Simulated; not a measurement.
# AuNiS2Bi, PBE +U: a self-consistent calculation at fixed positions

Program: an electronic-structure code (development build), plane waves with its own PAW datasets. The cell is a crystal's, with a point defect. It was generated, and needn't be a real material.

## Input

Lengths are in Å, energies in eV and positions fractional. Keys for the starting density, mixing and convergence are left out.

```yaml
crystal:
  lattice:
    - [-0.029016, 3.855846, -0.001795]
    - [3.877931, -0.029016, 0.025098]
    - [1.882198, 1.916437, -6.912776]
  atoms:
    - { symbol: Au, position: [0.783255, 0.259156, 0.497749] }
    - { symbol: Ni, position: [0.220497, 0.703417, 0.484313], spin: 2.0 }
    - { symbol: S, position: [0.359775, 0.387964, 0.30879] }
    - { symbol: S, position: [0.690303, 0.654973, 0.700601] }
    - { symbol: Bi, position: [0.998403, 0.036993, 0.998034] }
kpoints:
  mp_grid: { grid: [5, 5, 3], shift: [0.5, 0.5, 0.0] }
magnetization:
  spin_polarized: true
scf:
  occupations: { method: fermi_dirac }
  lower_state_search: "off"
hamiltonian:
  pseudopotentials: { kind: paw }
  xc: pbe
  hubbard: { projectors: atomic, sites: [{ species: Ni, l: d, u_eff: 4.14 }] }
basis:
  ecutwfc: 420
```

## Result

- Free energy: -33185.8698 eV per cell, -6637.1740 eV per atom (its zero depends on the PAW datasets)
- Energy extrapolated to zero smearing: -33185.7993 eV per cell
- Valence electrons: 64
- k-points at the start of the run: 38
- Spin: collinear, with every site's spin moment under 0.01 μB

Electrons near each atom are the smooth valence density's integral over a sphere (radii in Å: Au 1.40, Ni 1.38, S 1.32, Bi 1.40). The spheres may overlap, only waves up to 11 Å⁻¹ are summed, and the values aren't ionic charges.

| Atom | Electrons |
|---|---|
| Au 1 | 18.24 |
| Ni 2 | 18.24 |
| S 3 | 5.73 |
| S 4 | 5.41 |
| Bi 5 | 12.53 |

Eigenvalues of the Hubbard occupation matrices (spin up; spin down):

- Ni 2 3d: 0.84 0.91 0.94 0.95 0.96; 0.84 0.91 0.94 0.95 0.96

Long-wave Fourier components of the smooth valence density, as its integral over the cell times exp(-iG·r), in electrons:

| h k l | d, Å | Re | Im |
|---|---|---|---|
| 0 0 1 | 6.924 | -24.5 | -1.65 |
| 0 1 0 | 3.746 | -0.52 | -0.93 |
| 0 1 1 | 3.722 | 12.3 | -1.68 |
| 1 0 1 | 3.715 | -1.79 | 1.97 |
| 1 0 0 | 3.713 | 11.6 | -0.65 |
| 0 0 2 | 3.462 | 31.3 | 3.75 |
| 0 1 -1 | 2.987 | 15.7 | -4.15 |
| 1 0 2 | 2.960 | 19.4 | -1.97 |
| 1 0 -1 | 2.958 | 8.78 | 1.63 |
| 0 1 2 | 2.951 | 5.53 | -2.07 |
| 1 -1 0 | 2.755 | -12.5 | 4.66 |
| 1 1 1 | 2.714 | -10.3 | -7.28 |
| 1 -1 1 | 2.568 | 28.2 | 0.15 |
| 1 -1 -1 | 2.551 | 26.4 | -2.78 |

This state isn't known to be the ground state.
